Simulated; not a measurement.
# Tl3Se3As, r2SCAN: a self-consistent calculation at fixed positions

Program: an electronic-structure code (development build), plane waves with its own PAW datasets. The cell is strained, with displaced atoms. It was generated, and needn't be a real material.

## Input

Lengths are in Å, energies in eV and positions fractional. Keys for the starting density, mixing and convergence are left out.

```yaml
crystal:
  lattice:
    - [4.671945, 2.734686, 2.298276]
    - [-4.931389, 3.004617, 2.514484]
    - [0.104046, -5.67277, 2.326201]
  atoms:
    - { symbol: Tl, position: [0.215029, 0.208356, 0.584878] }
    - { symbol: Tl, position: [0.589301, 0.200672, 0.213525] }
    - { symbol: Tl, position: [0.228881, 0.606521, 0.225016] }
    - { symbol: Se, position: [0.644111, 0.656871, 0.037402] }
    - { symbol: Se, position: [0.047295, 0.665372, 0.640666] }
    - { symbol: Se, position: [0.663835, 0.014485, 0.66073] }
    - { symbol: As, position: [0.731534, 0.743155, 0.756236] }
kpoints:
  mp_grid: { grid: [4, 3, 4], shift: [0.0, 0.5, 0.0] }
magnetization:
  spin_polarized: false
scf:
  occupations: { method: gaussian, width: 0.2236 }
  lower_state_search: "off"
hamiltonian:
  pseudopotentials: { kind: paw }
  xc: r2scan
basis:
  ecutwfc: 500
```

## Result

- Free energy: -55674.4012 eV per cell, -7953.4859 eV per atom (its zero depends on the PAW datasets)
- Energy extrapolated to zero smearing: -55674.3885 eV per cell
- Valence electrons: 102
- k-points at the start of the run: 26
- Spin: not polarised

Electrons near each atom are the smooth valence density's integral over a sphere (radii in Å: Tl 1.40, Se 1.40, As 1.40). The spheres may overlap, only waves up to 11 Å⁻¹ are summed, and the values aren't ionic charges.

| Atom | Electrons |
|---|---|
| Tl 1 | 11.19 |
| Tl 2 | 11.16 |
| Tl 3 | 11.21 |
| Se 4 | 15.26 |
| Se 5 | 15.09 |
| Se 6 | 15.35 |
| As 7 | 14.87 |

Long-wave Fourier components of the smooth valence density, as the integral over the cell of the density times exp(-iG·r), in electrons:

| h k l | d, Å | Re | Im |
|---|---|---|---|
| 0 1 0 | 5.612 | -3.83 | 22.1 |
| 0 0 1 | 5.428 | -7.22 | 17.3 |
| 1 0 0 | 5.297 | -9.02 | 16.8 |
| 0 1 -1 | 5.014 | 3.23 | -1.61 |
| 1 -1 0 | 4.793 | 3.15 | 3.86 |
| 1 0 -1 | 4.778 | 0.06 | 2.59 |
| 1 1 -1 | 3.688 | 10.5 | 8.30 |
| 1 -1 1 | 3.596 | 10.2 | 12.3 |
| 1 -1 -1 | 3.589 | 14.0 | -10.3 |
| 1 1 0 | 3.310 | -22.8 | 19.4 |
| 0 1 1 | 3.304 | -24.5 | 20.3 |
| 1 0 1 | 3.238 | -27.1 | 21.9 |
| 0 2 -1 | 3.027 | -1.56 | 1.28 |
| 1 -2 0 | 2.950 | -2.98 | -1.11 |

This state isn't known to be the ground state.
